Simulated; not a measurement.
# Cs2MoCl5, r2SCAN: a self-consistent calculation at fixed positions

Program: an electronic-structure code (development build), plane waves with its own PAW datasets. The cell is a crystal's, with a point defect. It was generated, and needn't be a real material.

## Input

Lengths are in Å, energies in eV and positions fractional. Keys for the starting density, mixing and convergence are left out.

```yaml
crystal:
  lattice:
    - [-0.002304, 5.172291, 5.228236]
    - [5.187256, -0.001822, 5.227755]
    - [5.188046, 5.172598, -0.002612]
  atoms:
    - { symbol: Cs, position: [0.243325, 0.23618, 0.329224] }
    - { symbol: Cs, position: [0.734905, 0.687913, 0.825905] }
    - { symbol: Mo, position: [0.984048, 0.013573, 0.983228] }
    - { symbol: Cl, position: [0.231167, 0.749055, 0.293537] }
    - { symbol: Cl, position: [0.186883, 0.756534, 0.785724] }
    - { symbol: Cl, position: [0.736551, 0.217823, 0.786676] }
    - { symbol: Cl, position: [0.738852, 0.260868, 0.308354] }
    - { symbol: Cl, position: [0.794939, 0.79019, 0.190246] }
kpoints:
  mp_grid: { grid: [3, 3, 3], shift: [0.0, 0.0, 0.0] }
magnetization:
  spin_polarized: false
scf:
  occupations: { method: cold, width: 0.147 }
  lower_state_search: "off"
hamiltonian:
  pseudopotentials: { kind: paw }
  xc: r2scan
total_charge: -1
basis:
  ecutwfc: 500
```

## Result

- Free energy: -21762.2922 eV per cell, -2720.2865 eV per atom (its zero depends on the PAW datasets)
- Energy extrapolated to zero smearing: -21762.2808 eV per cell
- Valence electrons: 68
- k-points at the start of the run: 14
- Spin: not polarised

Electrons near each atom are the smooth valence density's integral over a sphere (radii in Å: Cs 1.40, Mo 1.40, Cl 1.28). The spheres may overlap, only waves up to 11 Å⁻¹ are summed, and the values aren't ionic charges.

| Atom | Electrons |
|---|---|
| Cs 1 | 6.70 |
| Cs 2 | 6.70 |
| Mo 3 | 12.78 |
| Cl 4 | 6.21 |
| Cl 5 | 6.30 |
| Cl 6 | 6.32 |
| Cl 7 | 6.20 |
| Cl 8 | 6.44 |

Long-wave Fourier components of the smooth valence density, as its integral over the cell times exp(-iG·r), in electrons:

| h k l | d, Å | Re | Im |
|---|---|---|---|
| 0 0 1 | 6.002 | 12.6 | -4.22 |
| 1 0 0 | 6.002 | 15.1 | 7.48 |
| 0 1 0 | 6.001 | 12.3 | 4.62 |
| 1 1 1 | 5.998 | 10.8 | 7.24 |
| 1 1 0 | 5.229 | 17.4 | 3.81 |
| 0 1 1 | 5.189 | 5.87 | 6.06 |
| 1 0 1 | 5.173 | 5.52 | 8.64 |
| 1 0 -1 | 3.684 | 13.5 | 5.74 |
| 1 2 1 | 3.682 | 13.2 | 4.65 |
| 0 1 -1 | 3.679 | 11.9 | 5.38 |
| 2 1 1 | 3.677 | 12.3 | 3.58 |
| 1 -1 0 | 3.664 | 4.15 | -2.37 |
| 1 1 2 | 3.663 | 3.32 | 4.08 |
| 1 1 -1 | 3.149 | 5.29 | -3.35 |

This state isn't known to be the ground state.
